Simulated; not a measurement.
# Ce2Ru4Si4, PBE: a self-consistent calculation at fixed positions

Program: an electronic-structure code (development build), plane waves with its own PAW datasets. The cell is a known structure type with other elements put in, at an estimated volume. It was generated, and needn't be a real material.

## Input

Lengths are in Å, energies in eV and positions fractional. Keys for the starting density, mixing and convergence are left out.

```yaml
crystal:
  lattice:
    - [4.22634565, 4.22634565, 0.0]
    - [6.33951797, 2.11317232, -4.8084779]
    - [2.11317232, 6.33951797, -4.8084779]
  atoms:
    - { symbol: Ce, position: [0.0, 0.0, 0.0] }
    - { symbol: Ce, position: [0.5, 0.5, 0.5] }
    - { symbol: Ru, position: [0.25, 0.0, 0.5] }
    - { symbol: Ru, position: [0.75, 0.5, 0.0] }
    - { symbol: Ru, position: [0.25, 0.5, 0.0] }
    - { symbol: Ru, position: [0.75, 0.0, 0.5] }
    - { symbol: Si, position: [0.208, 0.146, 0.146] }
    - { symbol: Si, position: [0.708, 0.646, 0.646] }
    - { symbol: Si, position: [0.292, 0.354, 0.354] }
    - { symbol: Si, position: [0.792, 0.854, 0.854] }
kpoints:
  mp_grid: { grid: [5, 4, 4], shift: [0.5, 0.0, 0.0] }
magnetization:
  spin_polarized: true
scf:
  occupations: { method: fermi_dirac, width: 0.0418 }
hamiltonian:
  pseudopotentials: { kind: paw }
  xc: pbe
basis:
  ecutwfc: 420
```

## Result

- Free energy: -39217.4106 eV per cell, -3921.7411 eV per atom (its zero depends on the PAW datasets)
- Energy extrapolated to zero smearing: -39217.3745 eV per cell
- Valence electrons: 104
- k-points at the start of the run: 27
- Spin: collinear
- Total spin moment of the cell: about 1.6 μB

Electrons near each atom are the smooth valence density's integral over a sphere (radii in Å: Ce 1.40, Ru 1.40, Si 1.40). The spheres may overlap, only waves up to 11 Å⁻¹ are summed, and the values aren't ionic charges. The spin moments are the program's own, from other spheres that don't overlap.

| Atom | Electrons | Spin moment, μB |
|---|---|---|
| Ce 1 | 9.31 | 0.67 |
| Ce 2 | 9.31 | 0.67 |
| Ru 3 | 15.56 | -0.02 |
| Ru 4 | 15.56 | -0.02 |
| Ru 5 | 15.56 | -0.02 |
| Ru 6 | 15.56 | -0.02 |
| Si 7 | 4.02 | 0.00 |
| Si 8 | 4.02 | 0.00 |
| Si 9 | 4.02 | 0.00 |
| Si 10 | 4.02 | 0.00 |

Long-wave Fourier components of the smooth valence density, as its integral over the cell times exp(-iG·r), in electrons:

| h k l | d, Å | Re | Im |
|---|---|---|---|
| 0 1 1 | 4.809 | -38.8 | 0.00 |
| 1 1 0 | 3.869 | 8.45 | 0.00 |
| 1 0 1 | 3.869 | 8.45 | 0.00 |
| 1 1 2 | 3.869 | 8.45 | 0.00 |
| 1 2 1 | 3.869 | 8.45 | 0.00 |
| 2 2 2 | 2.989 | -25.4 | 0.00 |
| 0 1 -1 | 2.989 | -25.4 | 0.00 |
| 1 0 -1 | 2.554 | 8.87 | 0.00 |
| 1 2 3 | 2.554 | 8.87 | 0.00 |
| 1 -1 0 | 2.554 | 8.87 | 0.00 |
| 1 3 2 | 2.554 | 8.87 | 0.00 |
| 0 0 2 | 2.538 | 38.2 | 0.00 |
| 2 1 1 | 2.538 | 38.2 | 0.00 |
| 0 2 0 | 2.538 | 38.2 | 0.00 |

This state isn't known to be the ground state. An open f shell has many self-consistent states, and a run often ends in a higher one.
